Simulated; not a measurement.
# Cu2AlMn, PBE: a self-consistent calculation at fixed positions

Program: an electronic-structure code (development build), plane waves with its own PAW datasets. The cell is a crystal's, with a point defect. It was generated, and needn't be a real material.

## Input

Lengths are in Å, energies in eV and positions fractional. Keys for the starting density, mixing and convergence are left out.

```yaml
crystal:
  lattice:
    - [0.026709, 2.874156, 2.862034]
    - [2.926192, -0.004097, 2.89284]
    - [2.918828, 2.897599, 0.003267]
  atoms:
    - { symbol: Cu, position: [0.042413, 0.042403, 0.953725] }
    - { symbol: Al, position: [0.245382, 0.248449, 0.239797] }
    - { symbol: Cu, position: [0.738604, 0.773573, 0.749437] }
    - { symbol: Mn, position: [0.532439, 0.521711, 0.431712] }
kpoints:
  mp_grid: { grid: [5, 5, 5], shift: [0.5, 0.5, 0.5] }
magnetization:
  spin_polarized: false
scf:
  occupations: { method: fermi_dirac }
  lower_state_search: "off"
hamiltonian:
  pseudopotentials: { kind: paw }
  xc: pbe
basis:
  ecutwfc: 420
```

## Result

- Free energy: -17685.8902 eV per cell, -4421.4726 eV per atom (its zero depends on the PAW datasets)
- Energy extrapolated to zero smearing: -17685.7971 eV per cell
- Valence electrons: 56
- k-points at the start of the run: 63
- Spin: not polarised

Electrons near each atom are the smooth valence density's integral over a sphere (radii in Å: Cu 1.40, Al 1.40, Mn 1.40). The spheres may overlap, only waves up to 11 Å⁻¹ are summed, and the values aren't ionic charges.

| Atom | Electrons |
|---|---|
| Cu 1 | 18.91 |
| Al 2 | 2.55 |
| Cu 3 | 18.94 |
| Mn 4 | 14.78 |

Long-wave Fourier components of the smooth valence density, as its integral over the cell times exp(-iG·r), in electrons:

| h k l | d, Å | Re | Im |
|---|---|---|---|
| 0 1 0 | 3.354 | 5.95 | 11.8 |
| 1 1 1 | 3.348 | 2.52 | -19.1 |
| 0 0 1 | 3.343 | 4.47 | 14.1 |
| 1 0 0 | 3.307 | 2.77 | 12.6 |
| 0 1 1 | 2.909 | 9.47 | 5.38 |
| 1 0 1 | 2.888 | 9.51 | 1.52 |
| 1 1 0 | 2.876 | 7.18 | -9.65 |
| 1 2 1 | 2.057 | 28.9 | -8.55 |
| 1 1 2 | 2.056 | 29.7 | 3.55 |
| 0 1 -1 | 2.047 | 27.6 | -11.9 |
| 1 -1 0 | 2.042 | 30.2 | 2.00 |
| 1 0 -1 | 2.033 | 27.2 | -9.77 |
| 2 1 1 | 2.028 | 28.8 | -6.46 |
| 1 2 2 | 1.759 | 6.03 | 5.45 |

This state isn't known to be the ground state.
